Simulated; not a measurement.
# Ni2B2Os2, r2SCAN with spin-orbit coupling: a self-consistent calculation at fixed positions

Program: an electronic-structure code (development build), plane waves with its own PAW datasets. The cell is a known structure type with other elements put in, then strained and with its atoms displaced. It was generated, and needn't be a real material.

## Input

Lengths are in Å, energies in eV and positions fractional. Keys for the starting density, mixing and convergence are left out.

```yaml
crystal:
  lattice:
    - [3.183602, -0.053717, -0.00524]
    - [1.702343, -6.702928, -0.068664]
    - [0.004994, -0.030591, -3.134305]
  atoms:
    - { symbol: Ni, position: [0.291943, 0.417895, 0.730383], spin: 2, spin_axis: [0.99986, -0.01687, -0.00165] }
    - { symbol: Ni, position: [0.660985, 0.57956, 0.286707], spin: 2, spin_axis: [0.99986, -0.01687, -0.00165] }
    - { symbol: B, position: [0.46681, 0.062991, 0.743957] }
    - { symbol: B, position: [0.493972, 0.925747, 0.248506] }
    - { symbol: Os, position: [0.090826, 0.790448, 0.79155], spin: 2, spin_axis: [0.99986, -0.01687, -0.00165] }
    - { symbol: Os, position: [0.931403, 0.185219, 0.282133], spin: 2, spin_axis: [0.99986, -0.01687, -0.00165] }
kpoints:
  mp_grid: { grid: [6, 3, 6], shift: [0.0, 0.5, 0.0] }
magnetization:
  noncollinear: true
  spin_orbit: true
scf:
  occupations: { method: fermi_dirac }
hamiltonian:
  pseudopotentials: { kind: paw_fr }
  xc: r2scan
basis:
  ecutwfc: 500
```

## Result

- Free energy: -34744.7569 eV per cell, -5790.7928 eV per atom (its zero depends on the PAW datasets)
- Energy extrapolated to zero smearing: -34744.6710 eV per cell
- Valence electrons: 74
- k-points at the start of the run: 108
- Spin: spinor wavefunctions
- Total spin moment of the cell: about (1.8, 0.0, 0.0) μB

Electrons near each atom are the smooth valence density's integral over a sphere (radii in Å: Ni 1.38, B 1.15, Os 1.40). The spheres may overlap, only waves up to 11 Å⁻¹ are summed, and the values aren't ionic charges. The spin moments are the program's own, under a smooth weight round each atom that overlaps its neighbours', so an atom can show some of a neighbour's spin and they needn't add up to the total.

| Atom | Electrons | Spin moment (x, y, z), μB |
|---|---|---|
| Ni 1 | 17.92 | 0.54, -0.01, 0.00 |
| Ni 2 | 17.99 | 0.56, -0.01, 0.00 |
| B 3 | 3.17 | 0.02, 0.00, 0.00 |
| B 4 | 3.20 | 0.02, 0.00, 0.00 |
| Os 5 | 14.94 | 0.32, -0.01, 0.00 |
| Os 6 | 14.94 | 0.30, -0.01, 0.00 |

Long-wave Fourier components of the smooth valence density, as its integral over the cell times exp(-iG·r), in electrons:

| h k l | d, Å | Re | Im |
|---|---|---|---|
| 0 1 0 | 6.672 | -15.8 | 0.63 |
| 0 2 0 | 3.336 | 1.50 | -2.04 |
| 0 0 1 | 3.134 | -4.41 | 0.13 |
| 1 1 0 | 3.119 | 8.66 | -0.79 |
| 1 0 0 | 3.072 | 2.64 | -3.17 |
| 0 1 1 | 2.858 | 1.90 | 1.82 |
| 0 1 -1 | 2.815 | 5.81 | 4.43 |
| 1 2 0 | 2.630 | 6.50 | 1.53 |
| 1 -1 0 | 2.548 | 15.4 | 2.99 |
| 0 2 1 | 2.307 | -28.8 | 1.61 |
| 0 2 -1 | 2.262 | 22.9 | 3.98 |
| 0 3 0 | 2.224 | -10.6 | -2.33 |
| 1 1 1 | 2.219 | -29.9 | -0.53 |
| 1 1 -1 | 2.203 | 30.6 | 6.71 |

This state isn't known to be the ground state.
